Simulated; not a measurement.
# Ag2Fe2S4, r2SCAN: a self-consistent calculation at fixed positions

Program: an electronic-structure code (development build), plane waves with its own PAW datasets. The cell is strained, with displaced atoms. It was generated, and needn't be a real material.

## Input

Lengths are in Å, energies in eV and positions fractional. Keys for the starting density, mixing and convergence are left out.

```yaml
crystal:
  lattice:
    - [-0.008293, 5.21515, 0.00042]
    - [5.218797, -0.008293, -0.013833]
    - [2.619052, 2.603009, -5.233993]
  atoms:
    - { symbol: Ag, position: [0.031801, 0.990673, 0.983766] }
    - { symbol: Ag, position: [0.72577, 0.237787, 0.51581] }
    - { symbol: Fe, position: [0.477296, 0.475277, 0.005156] }
    - { symbol: Fe, position: [0.220759, 0.721528, 0.506616] }
    - { symbol: S, position: [0.38868, 0.416267, 0.735826] }
    - { symbol: S, position: [0.583226, 0.130581, 0.241562] }
    - { symbol: S, position: [0.861591, 0.848224, 0.750859] }
    - { symbol: S, position: [0.161064, 0.63805, 0.235719] }
kpoints:
  mp_grid: { grid: [4, 4, 4], shift: [0.5, 0.0, 0.0] }
magnetization:
  spin_polarized: true
scf:
  occupations: { method: fermi_dirac }
hamiltonian:
  pseudopotentials: { kind: paw }
  xc: r2scan
basis:
  ecutwfc: 500
```

## Result

- Free energy: -27804.8195 eV per cell, -3475.6024 eV per atom (its zero depends on the PAW datasets)
- Energy extrapolated to zero smearing: -27804.8122 eV per cell
- Valence electrons: 94
- k-points at the start of the run: 32
- Spin: collinear
- Total spin moment of the cell: about 0.0 μB

Electrons near each atom are the smooth valence density's integral over a sphere (radii in Å: Ag 1.40, Fe 1.40, S 1.32). The spheres may overlap, only waves up to 11 Å⁻¹ are summed, and the values aren't ionic charges. The spin moments are the program's own, from other spheres that don't overlap.

| Atom | Electrons | Spin moment, μB |
|---|---|---|
| Ag 1 | 18.40 | 0.00 |
| Ag 2 | 18.41 | 0.00 |
| Fe 3 | 16.17 | -3.03 |
| Fe 4 | 15.98 | 3.10 |
| S 5 | 5.87 | 0.00 |
| S 6 | 5.63 | -0.03 |
| S 7 | 5.68 | 0.01 |
| S 8 | 5.83 | 0.01 |

Long-wave Fourier components of the smooth valence density, as its integral over the cell times exp(-iG·r), in electrons:

| h k l | d, Å | Re | Im |
|---|---|---|---|
| 0 0 1 | 5.227 | 0.28 | 3.41 |
| 0 1 1 | 4.679 | 3.32 | 2.17 |
| 1 0 0 | 4.667 | 0.13 | -3.78 |
| 1 0 1 | 4.666 | -0.58 | -4.34 |
| 0 1 0 | 4.659 | 0.07 | -2.06 |
| 1 -1 0 | 3.695 | -0.30 | -5.19 |
| 1 1 1 | 3.683 | 0.32 | -2.83 |
| 1 -1 -1 | 3.023 | 47.1 | -12.0 |
| 1 1 2 | 3.016 | 47.9 | -3.42 |
| 1 -1 1 | 3.012 | 46.5 | 7.10 |
| 1 1 0 | 3.006 | 46.7 | 18.6 |
| 0 1 2 | 2.905 | -1.23 | 0.60 |
| 1 0 -1 | 2.898 | 2.76 | -7.23 |
| 1 0 2 | 2.897 | 3.57 | 1.38 |

This state isn't known to be the ground state.
